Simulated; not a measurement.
# Er2Cs2Se6Zn2, PBE: a self-consistent calculation at fixed positions

Program: an electronic-structure code (development build), plane waves with its own PAW datasets. The cell is strained, with displaced atoms. It was generated, and needn't be a real material.

## Input

Lengths are in Å, energies in eV and positions fractional. Keys for the starting density, mixing and convergence are left out.

```yaml
crystal:
  lattice:
    - [4.274682, -0.037248, -0.020188]
    - [2.208895, -7.95341, 0.002784]
    - [0.053245, 0.017681, -11.322122]
  atoms:
    - { symbol: Er, position: [0.978076, 0.990245, 0.001561] }
    - { symbol: Er, position: [0.007327, 0.987808, 0.495737] }
    - { symbol: Cs, position: [0.758486, 0.513996, 0.755137] }
    - { symbol: Cs, position: [0.238698, 0.485199, 0.244633] }
    - { symbol: Se, position: [0.369541, 0.249507, 0.941854] }
    - { symbol: Se, position: [0.626079, 0.753024, 0.441316] }
    - { symbol: Se, position: [0.631484, 0.756278, 0.060711] }
    - { symbol: Se, position: [0.397004, 0.235797, 0.556509] }
    - { symbol: Se, position: [0.050034, 0.890066, 0.739859] }
    - { symbol: Se, position: [0.943621, 0.095662, 0.247088] }
    - { symbol: Zn, position: [0.463291, 0.074491, 0.753394] }
    - { symbol: Zn, position: [0.557087, 0.908913, 0.263561] }
kpoints:
  mp_grid: { grid: [5, 3, 2], shift: [0.5, 0.0, 0.5] }
magnetization:
  spin_polarized: false
scf:
  occupations: { method: fermi_dirac }
  lower_state_search: "off"
hamiltonian:
  pseudopotentials: { kind: paw }
  xc: pbe
basis:
  ecutwfc: 420
```

## Result

- Free energy: -74981.5983 eV per cell, -6248.4665 eV per atom (its zero depends on the PAW datasets)
- Energy extrapolated to zero smearing: -74980.9762 eV per cell
- Valence electrons: 182
- k-points at the start of the run: 15
- Spin: not polarised

Electrons near each atom are the smooth valence density's integral over a sphere (radii in Å: Er 1.40, Cs 1.40, Se 1.40, Zn 1.40). The spheres may overlap, only waves up to 11 Å⁻¹ are summed, and the values aren't ionic charges.

| Atom | Electrons |
|---|---|
| Er 1 | 19.86 |
| Er 2 | 19.88 |
| Cs 3 | 6.70 |
| Cs 4 | 6.70 |
| Se 5 | 14.99 |
| Se 6 | 15.07 |
| Se 7 | 15.03 |
| Se 8 | 14.98 |
| Se 9 | 15.07 |
| Se 10 | 15.07 |
| Zn 11 | 11.17 |
| Zn 12 | 11.26 |

Long-wave Fourier components of the smooth valence density, as its integral over the cell times exp(-iG·r), in electrons:

| h k l | d, Å | Re | Im |
|---|---|---|---|
| 0 0 1 | 11.322 | -1.02 | -1.19 |
| 0 1 0 | 7.934 | 71.5 | 4.87 |
| 0 1 -1 | 6.507 | -15.5 | -0.92 |
| 0 1 1 | 6.487 | 10.7 | -2.50 |
| 0 0 2 | 5.661 | 18.4 | 0.48 |
| 0 1 -2 | 4.615 | 8.69 | 0.49 |
| 0 1 2 | 4.601 | 9.61 | -0.03 |
| 1 1 0 | 4.146 | 0.65 | 6.82 |
| 1 0 0 | 4.109 | 3.52 | 4.73 |
| 0 2 0 | 3.967 | 8.26 | 5.45 |
| 1 1 1 | 3.903 | -16.8 | 2.04 |
| 1 1 -1 | 3.882 | 14.1 | 2.80 |
| 1 0 1 | 3.875 | 18.9 | 0.70 |
| 1 0 -1 | 3.850 | -15.7 | 2.92 |

This state isn't known to be the ground state.
